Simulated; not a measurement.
# Sc2H4, r2SCAN: a self-consistent calculation at fixed positions

Program: an electronic-structure code (development build), plane waves with its own PAW datasets. The cell is a crystal's, with a point defect. It was generated, and needn't be a real material.

## Input

Lengths are in Å, energies in eV and positions fractional. Keys for the starting density, mixing and convergence are left out.

```yaml
crystal:
  lattice:
    - [-2.283337, 4.597939, 2.271208]
    - [2.31565, 0.019619, 2.264283]
    - [2.347953, 2.33762, -0.012684]
  atoms:
    - { symbol: Sc, position: [0.994127, 0.92045, 0.072921] }
    - { symbol: H, position: [0.523985, 0.341081, 0.023589] }
    - { symbol: H, position: [0.136191, 0.39952, 0.178233] }
    - { symbol: H, position: [0.622692, 0.753251, 0.304887] }
    - { symbol: Sc, position: [0.415732, 0.13751, 0.77622] }
    - { symbol: H, position: [0.861116, 0.732513, 0.690212] }
kpoints:
  mp_grid: { grid: [4, 7, 7], shift: [0.0, 0.5, 0.0] }
magnetization:
  spin_polarized: false
scf:
  occupations: { method: gaussian, width: 0.2383 }
  lower_state_search: "off"
hamiltonian:
  pseudopotentials: { kind: paw }
  xc: r2scan
basis:
  ecutwfc: 500
```

## Result

- Free energy: -4344.0909 eV per cell, -724.0152 eV per atom (its zero depends on the PAW datasets)
- Energy extrapolated to zero smearing: -4344.0660 eV per cell
- Valence electrons: 26
- k-points at the start of the run: 99
- Spin: not polarised

Electrons near each atom are the smooth valence density's integral over a sphere (radii in Å: Sc 1.40, H 0.66). The spheres may overlap, only waves up to 11 Å⁻¹ are summed, and the values aren't ionic charges.

| Atom | Electrons |
|---|---|
| Sc 1 | 10.12 |
| H 2 | 0.80 |
| H 3 | 0.74 |
| H 4 | 0.71 |
| Sc 5 | 10.10 |
| H 6 | 0.73 |

Long-wave Fourier components of the smooth valence density, as its integral over the cell times exp(-iG·r), in electrons:

| h k l | d, Å | Re | Im |
|---|---|---|---|
| 1 0 0 | 5.287 | 0.88 | -3.39 |
| 1 0 1 | 2.807 | 6.54 | -7.86 |
| 0 1 1 | 2.805 | 10.0 | 2.44 |
| 0 1 0 | 2.743 | 7.92 | -1.19 |
| 0 0 1 | 2.687 | 6.55 | 2.44 |
| 1 1 1 | 2.667 | 2.87 | -3.51 |
| 2 0 0 | 2.643 | 8.98 | 4.50 |
| 1 -1 0 | 2.638 | 5.27 | -8.16 |
| 1 -1 -1 | 2.323 | -1.29 | -0.25 |
| 2 0 1 | 2.313 | -0.34 | 0.63 |
| 1 1 0 | 2.272 | -1.44 | 4.62 |
| 1 0 -1 | 2.124 | 1.00 | 4.60 |
| 2 1 1 | 2.106 | 4.15 | 4.03 |
| 2 -1 0 | 2.103 | 2.64 | 3.38 |

This state isn't known to be the ground state.
